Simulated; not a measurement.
# TiLiO2, a composed functional: a self-consistent calculation at fixed positions

Program: an electronic-structure code (development build), plane waves with its own PAW datasets. The cell is a known structure type with other elements put in, then strained and with its atoms displaced. It was generated, and needn't be a real material.

## Input

Lengths are in Å, energies in eV and positions fractional. Keys for the starting density, mixing and convergence are left out.

```yaml
crystal:
  lattice:
    - [3.124103, -0.050632, 0.027218]
    - [-1.6059, 2.743879, -0.000605]
    - [-1.533707, 0.955204, 4.996804]
  atoms:
    - { symbol: Ti, position: [0.947165, 0.969848, 0.993845], spin: 1.0 }
    - { symbol: Li, position: [0.481486, 0.490912, 0.49596] }
    - { symbol: O, position: [0.259984, 0.782039, 0.737218] }
    - { symbol: O, position: [0.783187, 0.266047, 0.267582] }
kpoints:
  mp_grid: { grid: [7, 7, 4], shift: [0, 0, 0] }
magnetization:
  spin_polarized: true
scf:
  occupations: { method: fermi_dirac }
hamiltonian:
  pseudopotentials: { kind: paw }
  xc: { preset: r2scan0, exx: 0.164 }
basis:
  ecutwfc: 500
```

## Result

- Free energy: -3850.2120 eV per cell, -962.5530 eV per atom (its zero depends on the PAW datasets)
- Energy extrapolated to zero smearing: -3850.2120 eV per cell
- Valence electrons: 27
- k-points at the start of the run: 99
- Spin: collinear
- Total spin moment of the cell: about 1.0 μB

Electrons near each atom are the smooth valence density's integral over a sphere (radii in Å: Ti 1.40, Li 1.40, O 0.95). The spheres may overlap, only waves up to 11 Å⁻¹ are summed, and the values aren't ionic charges. The spin moments are the program's own, from other spheres that don't overlap.

| Atom | Electrons | Spin moment, μB |
|---|---|---|
| Ti 1 | 10.77 | 0.72 |
| Li 2 | 3.20 | 0.00 |
| O 3 | 5.68 | 0.01 |
| O 4 | 5.66 | 0.01 |

Long-wave Fourier components of the smooth valence density, as its integral over the cell times exp(-iG·r), in electrons:

| h k l | d, Å | Re | Im |
|---|---|---|---|
| 0 0 1 | 5.005 | 6.09 | 0.30 |
| 1 -1 -1 | 2.696 | 4.52 | 0.62 |
| 0 1 0 | 2.669 | 5.05 | 1.07 |
| 1 0 0 | 2.638 | 4.90 | 1.80 |
| 1 -1 0 | 2.588 | -0.04 | 0.89 |
| 0 1 1 | 2.563 | -0.08 | 2.94 |
| 0 0 2 | 2.503 | 0.18 | 0.81 |
| 1 0 -1 | 2.500 | -0.32 | 2.89 |
| 1 -1 -2 | 2.206 | 13.8 | 0.67 |
| 1 0 1 | 2.197 | 13.3 | 1.16 |
| 0 1 -1 | 2.191 | 13.6 | -0.07 |
| 1 -1 1 | 2.037 | 4.76 | 0.78 |
| 0 1 2 | 2.025 | 4.13 | 1.02 |
| 1 0 -2 | 1.976 | 3.67 | 1.03 |

This state isn't known to be the ground state. A hybrid can settle in a wrong state on a partly filled d or f shell, so these values are doubtful.
